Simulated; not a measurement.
# Co2B6V2, r2SCAN: a self-consistent calculation at fixed positions

Program: an electronic-structure code (development build), plane waves with its own PAW datasets. The cell is strained, with displaced atoms. It was generated, and needn't be a real material.

## Input

Lengths are in Å, energies in eV and positions fractional. Keys for the starting density, mixing and convergence are left out.

```yaml
crystal:
  lattice:
    - [3.021971, 0.040848, 0.036493]
    - [1.393078, -9.09972, -0.062092]
    - [-0.035772, -0.027283, -2.978309]
  atoms:
    - { symbol: Co, position: [0.211016, 0.590841, 0.756626] }
    - { symbol: Co, position: [0.785512, 0.415794, 0.240188] }
    - { symbol: B, position: [0.672669, 0.69181, 0.752219] }
    - { symbol: B, position: [0.361087, 0.307656, 0.243282] }
    - { symbol: V, position: [0.923982, 0.140998, 0.732104] }
    - { symbol: V, position: [0.072784, 0.856265, 0.252666] }
    - { symbol: B, position: [0.331598, 0.348627, 0.759407] }
    - { symbol: B, position: [0.67062, 0.651127, 0.243362] }
    - { symbol: B, position: [0.518822, 0.950557, 0.75113] }
    - { symbol: B, position: [0.48164, 0.048631, 0.251119] }
kpoints:
  mp_grid: { grid: [6, 2, 6], shift: [0.5, 0.0, 0.0] }
magnetization:
  spin_polarized: false
scf:
  occupations: { method: fermi_dirac }
  lower_state_search: "off"
hamiltonian:
  pseudopotentials: { kind: paw }
  xc: r2scan
basis:
  ecutwfc: 500
```

## Result

- Free energy: -17037.8308 eV per cell, -1703.7831 eV per atom (its zero depends on the PAW datasets)
- Energy extrapolated to zero smearing: -17037.7567 eV per cell
- Valence electrons: 78
- k-points at the start of the run: 36
- Spin: not polarised

Electrons near each atom are the smooth valence density's integral over a sphere (radii in Å: Co 1.39, B 1.15, V 1.40). The spheres may overlap, only waves up to 11 Å⁻¹ are summed, and the values aren't ionic charges.

| Atom | Electrons |
|---|---|
| Co 1 | 17.95 |
| Co 2 | 17.86 |
| B 3 | 4.23 |
| B 4 | 4.14 |
| V 5 | 12.54 |
| V 6 | 12.54 |
| B 7 | 3.68 |
| B 8 | 3.72 |
| B 9 | 3.32 |
| B 10 | 3.33 |

Long-wave Fourier components of the smooth valence density, as its integral over the cell times exp(-iG·r), in electrons:

| h k l | d, Å | Re | Im |
|---|---|---|---|
| 0 1 0 | 9.117 | -12.5 | 0.72 |
| 0 2 0 | 4.558 | 7.78 | -0.63 |
| 0 3 0 | 3.039 | -5.77 | -0.49 |
| 1 0 0 | 2.993 | 15.0 | 0.41 |
| 0 0 1 | 2.977 | 0.48 | -0.04 |
| 1 1 0 | 2.967 | 17.4 | 0.40 |
| 0 1 1 | 2.845 | -3.44 | 0.76 |
| 0 1 -1 | 2.816 | -0.28 | 0.10 |
| 1 -1 0 | 2.733 | -11.1 | -0.83 |
| 1 2 0 | 2.677 | -11.7 | 0.39 |
| 0 2 1 | 2.513 | 33.2 | 0.32 |
| 0 2 -1 | 2.473 | -31.6 | 1.50 |
| 1 -2 0 | 2.357 | 9.81 | 1.25 |
| 1 3 0 | 2.297 | 10.7 | -1.35 |

This state isn't known to be the ground state.
